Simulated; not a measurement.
# Si2ErPd2, a composed functional: a self-consistent calculation at fixed positions

Program: an electronic-structure code (development build), plane waves with its own PAW datasets. The cell is strained, with displaced atoms. It was generated, and needn't be a real material.

## Input

Lengths are in Å, energies in eV and positions fractional. Keys for the starting density, mixing and convergence are left out.

```yaml
crystal:
  lattice:
    - [-0.010451, 4.148647, 0.020429]
    - [4.109746, -0.010451, -0.005721]
    - [2.056571, 2.044377, -4.985835]
  atoms:
    - { symbol: Si, position: [0.341265, 0.369276, 0.243144] }
    - { symbol: Si, position: [0.651282, 0.621815, 0.737657] }
    - { symbol: Er, position: [0.951908, 0.027747, 0.978203] }
    - { symbol: Pd, position: [0.684682, 0.310355, 0.505251] }
    - { symbol: Pd, position: [0.271935, 0.745568, 0.498858] }
kpoints:
  mp_grid: { grid: [5, 5, 4], shift: [0.5, 0.5, 0.0] }
magnetization:
  spin_polarized: false
scf:
  occupations: { method: gaussian, width: 0.0256 }
  lower_state_search: "off"
hamiltonian:
  pseudopotentials: { kind: paw }
  xc:
    exchange: { pbe: { weight: 1.0, kappa: 1.173, mu: 0.1071 } }
    correlation: pbesol
basis:
  ecutwfc: 420
```

## Result

- Free energy: -26982.4508 eV per cell, -5396.4902 eV per atom (its zero depends on the PAW datasets)
- Energy extrapolated to zero smearing: -26982.4451 eV per cell
- Valence electrons: 66
- k-points at the start of the run: 51
- Spin: not polarised

Electrons near each atom are the smooth valence density's integral over a sphere (radii in Å: Si 1.40, Er 1.40, Pd 1.40). The spheres may overlap, only waves up to 11 Å⁻¹ are summed, and the values aren't ionic charges.

| Atom | Electrons |
|---|---|
| Si 1 | 3.60 |
| Si 2 | 3.97 |
| Er 3 | 19.99 |
| Pd 4 | 17.78 |
| Pd 5 | 17.71 |

Long-wave Fourier components of the smooth valence density, as the integral over the cell of the density times exp(-iG·r), in electrons:

| h k l | d, Å | Re | Im |
|---|---|---|---|
| 0 0 1 | 4.993 | -12.2 | 2.93 |
| 1 0 0 | 3.845 | 6.50 | 3.95 |
| 1 0 1 | 3.818 | 18.9 | 7.70 |
| 0 1 1 | 3.804 | 20.0 | -2.00 |
| 0 1 0 | 3.797 | 8.37 | -2.00 |
| 1 -1 0 | 2.927 | -4.63 | 0.28 |
| 1 1 1 | 2.912 | -7.02 | 5.16 |
| 1 0 -1 | 2.609 | 19.9 | 3.01 |
| 0 1 2 | 2.590 | 9.07 | 2.45 |
| 1 0 2 | 2.584 | 6.98 | 6.72 |
| 0 1 -1 | 2.583 | 16.9 | -4.61 |
| 1 -1 -1 | 2.535 | 28.4 | 9.92 |
| 1 1 0 | 2.521 | 32.2 | 0.81 |
| 1 -1 1 | 2.515 | 27.5 | 12.6 |

This state isn't known to be the ground state. Spin polarisation was switched off, and a magnetic state may lie much lower.
